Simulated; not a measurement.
# MgO, PBE: a self-consistent calculation at fixed positions

Program: an electronic-structure code (development build), plane waves with its own PAW datasets. The cell matches entry 9006769 of the Crystallography Open Database, at 1.002 times its volume per atom.

## Input

Lengths are in Å, energies in eV and positions fractional. Keys for the starting density, mixing and convergence are left out.

```yaml
crystal:
  lattice:
    - [0.0, 2.14176028, 2.14176028]
    - [2.14176028, 0.0, 2.14176028]
    - [2.14176028, 2.14176028, 0.0]
  atoms:
    - { symbol: Mg, position: [0.0, 0.0, 0.0] }
    - { symbol: O, position: [0.5, 0.5, 0.5] }
kpoints:
  mp_grid: { grid: [7, 7, 7], shift: [0.0, 0.0, 0.0] }
magnetization:
  spin_polarized: false
scf:
  occupations: { method: methfessel_paxton, width: 0.0138 }
  lower_state_search: "off"
hamiltonian:
  pseudopotentials: { kind: paw }
  xc: pbe
basis:
  ecutwfc: 420
```

## Result

- Free energy: -2494.1351 eV per cell, -1247.0676 eV per atom (its zero depends on the PAW datasets)
- Energy extrapolated to zero smearing: -2494.1351 eV per cell
- Valence electrons: 16
- k-points at the start of the run: 20
- Spin: not polarised

Electrons near each atom are the smooth valence density's integral over a sphere (radii in Å: Mg 1.40, O 0.95). The spheres may overlap, only waves up to 11 Å⁻¹ are summed, and the values aren't ionic charges.

| Atom | Electrons |
|---|---|
| Mg 1 | 9.57 |
| O 2 | 5.77 |

Long-wave Fourier components of the smooth valence density, as its integral over the cell times exp(-iG·r), in electrons:

| h k l | d, Å | Re | Im |
|---|---|---|---|
| 0 1 0 | 2.473 | 2.57 | 0.00 |
| 1 0 0 | 2.473 | 2.57 | 0.00 |
| 1 1 1 | 2.473 | 2.57 | 0.00 |
| 0 0 1 | 2.473 | 2.57 | 0.00 |
| 0 1 1 | 2.142 | 9.36 | 0.00 |
| 1 0 1 | 2.142 | 9.36 | 0.00 |
| 1 1 0 | 2.142 | 9.36 | 0.00 |
| 1 1 2 | 1.514 | 6.42 | 0.00 |
| 1 -1 0 | 1.514 | 6.42 | 0.00 |
| 0 1 -1 | 1.514 | 6.42 | 0.00 |
| 1 0 -1 | 1.514 | 6.42 | 0.00 |
| 1 2 1 | 1.514 | 6.42 | 0.00 |
| 2 1 1 | 1.514 | 6.42 | 0.00 |
| 1 -1 1 | 1.292 | 2.64 | 0.00 |

This state isn't known to be the ground state.
